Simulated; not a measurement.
# Au2Br6Cs2, a composed functional: a self-consistent calculation at fixed positions

Program: an electronic-structure code (development build), plane waves with its own PAW datasets. The cell is a known structure type with other elements put in, then strained and with its atoms displaced. It was generated, and needn't be a real material.

## Input

Lengths are in Å, energies in eV and positions fractional. Keys for the starting density, mixing and convergence are left out.

```yaml
crystal:
  lattice:
    - [0.04663, 7.947097, -0.101642]
    - [8.031422, 0.04663, -0.075095]
    - [4.093834, 4.071046, -5.673956]
  atoms:
    - { symbol: Au, position: [0.016464, 0.989563, 0.985411] }
    - { symbol: Au, position: [0.514068, 0.516584, 0.997233] }
    - { symbol: Br, position: [0.264201, 0.32113, 0.906144] }
    - { symbol: Br, position: [0.226434, 0.773077, 0.992887] }
    - { symbol: Br, position: [0.755193, 0.79244, 0.975475] }
    - { symbol: Br, position: [0.751954, 0.20728, 0.982067] }
    - { symbol: Br, position: [0.698178, 0.715324, 0.549445] }
    - { symbol: Br, position: [0.25092, 0.310662, 0.470304] }
    - { symbol: Cs, position: [0.776141, 0.24605, 0.491269] }
    - { symbol: Cs, position: [0.256043, 0.751239, 0.472075] }
kpoints:
  mp_grid: { grid: [3, 3, 3], shift: [0.0, 0.5, 0.0] }
magnetization:
  spin_polarized: false
scf:
  occupations: { method: fermi_dirac }
  lower_state_search: "off"
hamiltonian:
  pseudopotentials: { kind: paw }
  xc: { exchange: { b88: 0.6, rpw86: 0.4 }, correlation: lda }
basis:
  ecutwfc: 420
```

## Result

- Free energy: -55209.1610 eV per cell, -5520.9161 eV per atom (its zero depends on the PAW datasets)
- Energy extrapolated to zero smearing: -55209.1239 eV per cell
- Valence electrons: 98
- k-points at the start of the run: 14
- Spin: not polarised

Electrons near each atom are the smooth valence density's integral over a sphere (radii in Å: Au 1.40, Br 1.40, Cs 1.40). The spheres may overlap, only waves up to 11 Å⁻¹ are summed, and the values aren't ionic charges.

| Atom | Electrons |
|---|---|
| Au 1 | 17.72 |
| Au 2 | 17.64 |
| Br 3 | 6.01 |
| Br 4 | 6.16 |
| Br 5 | 6.04 |
| Br 6 | 6.04 |
| Br 7 | 6.08 |
| Br 8 | 6.07 |
| Cs 9 | 6.68 |
| Cs 10 | 6.69 |

Long-wave Fourier components of the smooth valence density, as its integral over the cell times exp(-iG·r), in electrons:

| h k l | d, Å | Re | Im |
|---|---|---|---|
| 0 1 1 | 6.579 | 5.30 | 4.46 |
| 1 0 1 | 6.554 | 0.01 | 1.64 |
| 0 1 0 | 6.462 | -1.80 | 3.59 |
| 1 0 0 | 6.396 | -0.50 | -0.59 |
| 1 1 1 | 5.680 | 30.3 | 0.66 |
| 1 -1 0 | 5.616 | 30.3 | 4.62 |
| 0 0 1 | 5.583 | 30.3 | 5.73 |
| 1 1 2 | 4.047 | 29.0 | 1.20 |
| 0 2 1 | 4.015 | 29.2 | 1.20 |
| 2 0 1 | 3.972 | 28.8 | -6.47 |
| 1 -1 1 | 3.970 | 27.8 | 2.31 |
| 1 -1 -1 | 3.950 | 28.8 | -8.29 |
| 1 1 0 | 3.920 | 29.9 | -0.16 |
| 1 2 2 | 3.455 | 1.80 | 6.73 |

This state isn't known to be the ground state.
